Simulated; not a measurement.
# CaO3, PBE: a self-consistent calculation at fixed positions

Program: an electronic-structure code (development build), plane waves with its own PAW datasets. The cell is a crystal's, with a point defect. It was generated, and needn't be a real material.

## Input

Lengths are in Å, energies in eV and positions fractional. Keys for the starting density, mixing and convergence are left out.

```yaml
crystal:
  lattice:
    - [4.011927, -0.015591, -0.000621]
    - [-0.015591, 4.033335, 0.014625]
    - [-0.000621, 0.014625, 4.021292]
  atoms:
    - { symbol: Ca, position: [0.028695, 0.930563, 0.022983] }
    - { symbol: O, position: [0.492924, 0.527821, 0.963606] }
    - { symbol: O, position: [0.969394, 0.517612, 0.486317] }
    - { symbol: O, position: [0.477176, 0.989053, 0.569665] }
kpoints:
  mp_grid: { grid: [5, 5, 5], shift: [0.0, 0.0, 0.5] }
magnetization:
  spin_polarized: false
scf:
  occupations: { method: fermi_dirac }
  lower_state_search: "off"
hamiltonian:
  pseudopotentials: { kind: paw }
  xc: pbe
basis:
  ecutwfc: 420
```

## Result

- Free energy: -3511.8664 eV per cell, -877.9666 eV per atom (its zero depends on the PAW datasets)
- Energy extrapolated to zero smearing: -3511.7465 eV per cell
- Valence electrons: 28
- k-points at the start of the run: 63
- Spin: not polarised

Electrons near each atom are the smooth valence density's integral over a sphere (radii in Å: Ca 1.40, O 0.95). The spheres may overlap, only waves up to 11 Å⁻¹ are summed, and the values aren't ionic charges.

| Atom | Electrons |
|---|---|
| Ca 1 | 8.27 |
| O 2 | 5.22 |
| O 3 | 5.22 |
| O 4 | 5.21 |

Long-wave Fourier components of the smooth valence density, as its integral over the cell times exp(-iG·r), in electrons:

| h k l | d, Å | Re | Im |
|---|---|---|---|
| 0 1 0 | 4.033 | 1.18 | 4.71 |
| 0 0 1 | 4.021 | 2.02 | 1.88 |
| 1 0 0 | 4.012 | 1.63 | -1.21 |
| 0 1 1 | 2.858 | 1.27 | 2.79 |
| 1 -1 0 | 2.855 | 0.25 | -3.80 |
| 1 0 -1 | 2.841 | 0.53 | 2.40 |
| 1 0 1 | 2.840 | 0.99 | -5.19 |
| 0 1 -1 | 2.837 | 0.97 | 1.73 |
| 1 1 0 | 2.833 | 1.04 | -0.39 |
| 1 -1 -1 | 2.334 | 13.8 | 0.43 |
| 1 -1 1 | 2.322 | 12.8 | -1.44 |
| 1 1 1 | 2.321 | 14.6 | 0.60 |
| 1 1 -1 | 2.311 | 13.4 | 2.55 |
| 0 2 0 | 2.017 | 10.8 | 1.57 |

This state isn't known to be the ground state.
